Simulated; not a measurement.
# Pb2Pt2, a composed functional: a self-consistent calculation at fixed positions

Program: an electronic-structure code (development build), plane waves with its own PAW datasets. The cell matches entry 1539479 of the Crystallography Open Database, at 0.961 times its volume per atom.

## Input

Lengths are in Å, energies in eV and positions fractional. Keys for the starting density, mixing and convergence are left out.

```yaml
crystal:
  lattice:
    - [4.20319556, 0.0, 0.0]
    - [-2.10159778, 3.64007589, 0.0]
    - [0.0, 0.0, 5.39706097]
  atoms:
    - { symbol: Pb, position: [0.0, 0.0, 0.0] }
    - { symbol: Pb, position: [0.0, 0.0, 0.5] }
    - { symbol: Pt, position: [0.3333, 0.6667, 0.25] }
    - { symbol: Pt, position: [0.6666, 0.3333, 0.75] }
kpoints:
  mp_grid: { grid: [5, 5, 4], shift: [0.0, 0.0, 0.5] }
magnetization:
  spin_polarized: false
scf:
  occupations: { method: gaussian, width: 0.082 }
  lower_state_search: "off"
hamiltonian:
  pseudopotentials: { kind: paw }
  xc: { exchange: rpbe, correlation: vwn5 }
basis:
  ecutwfc: 420
```

## Result

- Free energy: -49294.2120 eV per cell, -12323.5530 eV per atom (its zero depends on the PAW datasets)
- Energy extrapolated to zero smearing: -49294.2077 eV per cell
- Valence electrons: 64
- k-points at the start of the run: 18
- Spin: not polarised

Electrons near each atom are the smooth valence density's integral over a sphere (radii in Å: Pb 1.40, Pt 1.40). The spheres may overlap, only waves up to 11 Å⁻¹ are summed, and the values aren't ionic charges.

| Atom | Electrons |
|---|---|
| Pb 1 | 12.38 |
| Pb 2 | 12.38 |
| Pt 3 | 17.12 |
| Pt 4 | 17.12 |

Long-wave Fourier components of the smooth valence density, as its integral over the cell times exp(-iG·r), in electrons:

| h k l | d, Å | Re | Im |
|---|---|---|---|
| 0 1 0 | 3.640 | 5.08 | 0.00 |
| 1 0 0 | 3.640 | 5.07 | 0.00 |
| 1 -1 0 | 3.640 | 5.07 | 0.00 |
| 0 1 1 | 3.018 | 19.1 | 0.00 |
| 0 1 -1 | 3.018 | -19.1 | 0.00 |
| 1 0 1 | 3.018 | -19.0 | -0.01 |
| 1 0 -1 | 3.018 | 19.0 | 0.01 |
| 1 -1 1 | 3.018 | 19.0 | 0.01 |
| 1 -1 -1 | 3.018 | -19.0 | -0.01 |
| 0 0 2 | 2.699 | -6.34 | 0.00 |
| 0 1 2 | 2.168 | 17.1 | 0.00 |
| 0 1 -2 | 2.168 | 17.1 | 0.00 |
| 1 0 2 | 2.168 | 17.1 | 0.00 |
| 1 0 -2 | 2.168 | 17.1 | 0.00 |

This state isn't known to be the ground state.
